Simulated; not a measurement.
# Yb4Ag4Ge4, PBE: a self-consistent calculation at fixed positions

Program: an electronic-structure code (development build), plane waves with its own PAW datasets. The cell is a known structure type with other elements put in, at an estimated volume. It was generated, and needn't be a real material.

## Input

Lengths are in Å, energies in eV and positions fractional. Keys for the starting density, mixing and convergence are left out.

```yaml
crystal:
  lattice:
    - [0.0, 7.52082672, 0.0]
    - [-2.17107862, 3.76041336, 7.517294]
    - [2.17107862, 3.76041336, 7.517294]
  atoms:
    - { symbol: Yb, position: [0.0, 0.0, 0.0] }
    - { symbol: Yb, position: [0.5, 0.5, 0.5] }
    - { symbol: Yb, position: [0.25, 0.75, 0.75] }
    - { symbol: Yb, position: [0.75, 0.25, 0.25] }
    - { symbol: Ag, position: [0.20835, 0.12505, 0.12495] }
    - { symbol: Ag, position: [0.70835, 0.62505, 0.62495] }
    - { symbol: Ag, position: [0.29165, 0.37505, 0.37495] }
    - { symbol: Ag, position: [0.79165, 0.87505, 0.87495] }
    - { symbol: Ge, position: [0.45835, 0.87505, 0.87495] }
    - { symbol: Ge, position: [0.95835, 0.37505, 0.37495] }
    - { symbol: Ge, position: [0.04165, 0.62505, 0.62495] }
    - { symbol: Ge, position: [0.54165, 0.12505, 0.12495] }
kpoints:
  mp_grid: { grid: [3, 4, 4], shift: [0.5, 0.0, 0.0] }
magnetization:
  spin_polarized: true
scf:
  occupations: { method: fermi_dirac }
hamiltonian:
  pseudopotentials: { kind: paw }
  xc: pbe
basis:
  ecutwfc: 420
```

## Result

- Free energy: -102727.4377 eV per cell, -8560.6198 eV per atom (its zero depends on the PAW datasets)
- Energy extrapolated to zero smearing: -102727.1332 eV per cell
- Valence electrons: 228
- k-points at the start of the run: 17
- Spin: collinear, with every site's spin moment under 0.01 μB

Electrons near each atom are the smooth valence density's integral over a sphere (radii in Å: Yb 1.40, Ag 1.40, Ge 1.40). The spheres may overlap, only waves up to 11 Å⁻¹ are summed, and the values aren't ionic charges.

| Atom | Electrons |
|---|---|
| Yb 1 | 22.06 |
| Yb 2 | 22.06 |
| Yb 3 | 22.06 |
| Yb 4 | 22.06 |
| Ag 5 | 18.32 |
| Ag 6 | 18.32 |
| Ag 7 | 18.32 |
| Ag 8 | 18.32 |
| Ge 9 | 13.21 |
| Ge 10 | 13.21 |
| Ge 11 | 13.21 |
| Ge 12 | 13.21 |

Long-wave Fourier components of the smooth valence density, as the integral over the cell of the density times exp(-iG·r), in electrons:

| h k l | d, Å | Re | Im |
|---|---|---|---|
| 1 0 1 | 3.760 | 22.9 | -0.02 |
| 1 1 0 | 3.760 | 22.9 | 0.02 |
| 2 1 1 | 3.760 | 22.9 | 0.00 |
| 0 2 2 | 3.759 | -27.6 | 0.00 |
| 1 0 -1 | 3.363 | 11.4 | 0.00 |
| 1 1 2 | 3.363 | -11.4 | 0.00 |
| 1 2 1 | 3.363 | -11.4 | 0.00 |
| 1 -1 0 | 3.363 | 11.4 | 0.00 |
| 2 0 0 | 3.363 | -11.4 | 0.00 |
| 2 2 2 | 3.363 | 11.4 | 0.00 |
| 1 2 3 | 2.658 | 102 | 0.01 |
| 1 -2 -1 | 2.658 | 102 | 0.01 |
| 1 -1 -2 | 2.658 | 102 | -0.01 |
| 1 3 2 | 2.658 | 102 | -0.01 |

This state isn't known to be the ground state.
